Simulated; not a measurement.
# CaTi2Bi2, a composed functional: a self-consistent calculation at fixed positions

Program: an electronic-structure code (development build), plane waves with its own PAW datasets. The cell is a known structure type with other elements put in, at an estimated volume. It was generated, and needn't be a real material.

## Input

Lengths are in Å, energies in eV and positions fractional. Keys for the starting density, mixing and convergence are left out.

```yaml
crystal:
  lattice:
    - [4.756717, 0.0, 0.0]
    - [-2.378359, 4.11944, 0.0]
    - [0.0, 0.0, 7.704842]
  atoms:
    - { symbol: Ca, position: [0.0, 0.0, 0.0] }
    - { symbol: Ti, position: [0.3333, 0.6667, 0.6301], spin: 1.0 }
    - { symbol: Ti, position: [0.6667, 0.3333, 0.3699], spin: -1.0 }
    - { symbol: Bi, position: [0.3333, 0.6667, 0.2413] }
    - { symbol: Bi, position: [0.6667, 0.3333, 0.7587] }
kpoints:
  mp_grid: { grid: [5, 5, 3], shift: [0, 0, 0] }
magnetization:
  spin_polarized: true
scf:
  occupations: { method: fermi_dirac, width: 0.0462 }
hamiltonian:
  pseudopotentials: { kind: paw }
  xc:
    exchange: pbe
    correlation: pbe
    exx: { coeff: 0.217, omega: 0.205 }
basis:
  ecutwfc: 420
```

## Result

- Free energy: -31617.0241 eV per cell, -6323.4048 eV per atom (its zero depends on the PAW datasets)
- Energy extrapolated to zero smearing: -31617.0240 eV per cell
- Valence electrons: 64
- k-points at the start of the run: 24
- Spin: collinear
- Total spin moment of the cell: about 0.0 μB

Electrons near each atom are the smooth valence density's integral over a sphere (radii in Å: Ca 1.40, Ti 1.40, Bi 1.40). The spheres may overlap, only waves up to 11 Å⁻¹ are summed, and the values aren't ionic charges. The spin moments are the program's own, from other spheres that don't overlap.

| Atom | Electrons | Spin moment, μB |
|---|---|---|
| Ca 1 | 8.33 | 0.00 |
| Ti 2 | 10.60 | 1.50 |
| Ti 3 | 10.60 | -1.50 |
| Bi 4 | 13.09 | 0.02 |
| Bi 5 | 13.09 | -0.02 |

Long-wave Fourier components of the smooth valence density, as its integral over the cell times exp(-iG·r), in electrons:

| h k l | d, Å | Re | Im |
|---|---|---|---|
| 0 0 1 | 7.705 | -4.62 | 0.00 |
| 1 0 0 | 4.119 | -12.5 | 0.00 |
| 0 1 0 | 4.119 | -12.5 | 0.00 |
| 1 -1 0 | 4.119 | -12.5 | 0.00 |
| 0 0 2 | 3.852 | -14.4 | 0.00 |
| 0 1 1 | 3.633 | 17.7 | 0.00 |
| 0 1 -1 | 3.633 | 5.49 | 0.00 |
| 1 0 1 | 3.633 | 5.49 | 0.00 |
| 1 0 -1 | 3.633 | 17.7 | 0.00 |
| 1 -1 1 | 3.633 | 17.7 | 0.00 |
| 1 -1 -1 | 3.633 | 5.49 | 0.00 |
| 0 1 2 | 2.814 | 26.3 | 0.00 |
| 0 1 -2 | 2.814 | -0.40 | 0.00 |
| 1 0 2 | 2.814 | -0.40 | 0.00 |

This state isn't known to be the ground state.
